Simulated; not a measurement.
# GeF4, PBE with spin-orbit coupling: a self-consistent calculation at fixed positions

Program: an electronic-structure code (development build), plane waves with its own PAW datasets. The cell is a known structure type with other elements put in, at an estimated volume. It was generated, and needn't be a real material.

## Input

Lengths are in Å, energies in eV and positions fractional. Keys for the starting density, mixing and convergence are left out.

```yaml
crystal:
  lattice:
    - [-2.698633, 2.698633, 2.698633]
    - [2.698633, -2.698633, 2.698633]
    - [2.698633, 2.698633, -2.698633]
  atoms:
    - { symbol: Ge, position: [0.0, 0.0, 0.0] }
    - { symbol: F, position: [0.344, 0.344, 0.344] }
    - { symbol: F, position: [0.656, 0.0, 0.0] }
    - { symbol: F, position: [0.0, 0.0, 0.656] }
    - { symbol: F, position: [0.0, 0.656, 0.0] }
kpoints:
  mp_grid: { grid: [5, 5, 5], shift: [0.5, 0.5, 0.5] }
magnetization:
  noncollinear: true
  spin_orbit: true
scf:
  occupations: { method: fermi_dirac }
hamiltonian:
  pseudopotentials: { kind: paw_fr }
  xc: pbe
basis:
  ecutwfc: 420
```

## Result

- Free energy: -7528.2712 eV per cell, -1505.6542 eV per atom (its zero depends on the PAW datasets)
- Energy extrapolated to zero smearing: -7528.2712 eV per cell
- Valence electrons: 42
- k-points at the start of the run: 10
- Spin: spinor wavefunctions, with every site's spin moment under 0.01 μB

Electrons near each atom are the smooth valence density's integral over a sphere (radii in Å: Ge 1.40, F 0.96). The spheres may overlap, only waves up to 11 Å⁻¹ are summed, and the values aren't ionic charges.

| Atom | Electrons |
|---|---|
| Ge 1 | 17.28 |
| F 2 | 6.84 |
| F 3 | 6.84 |
| F 4 | 6.84 |
| F 5 | 6.84 |

Long-wave Fourier components of the smooth valence density, as its integral over the cell times exp(-iG·r), in electrons:

| h k l | d, Å | Re | Im |
|---|---|---|---|
| 0 0 1 | 3.816 | 15.8 | 0.00 |
| 0 1 0 | 3.816 | 15.8 | 0.00 |
| 0 1 -1 | 3.816 | 15.8 | 0.00 |
| 1 0 0 | 3.816 | 15.8 | 0.00 |
| 1 0 -1 | 3.816 | 15.8 | 0.00 |
| 1 -1 0 | 3.816 | 15.8 | 0.00 |
| 1 1 -1 | 2.699 | -2.44 | 0.00 |
| 1 -1 1 | 2.699 | -2.44 | 0.00 |
| 1 -1 -1 | 2.699 | -2.44 | 0.00 |
| 0 1 1 | 2.203 | 5.74 | 11.5 |
| 0 1 -2 | 2.203 | 5.74 | 11.5 |
| 0 2 -1 | 2.203 | 5.74 | -11.5 |
| 1 0 1 | 2.203 | 5.74 | 11.5 |
| 1 0 -2 | 2.203 | 5.74 | 11.5 |

This state isn't known to be the ground state.
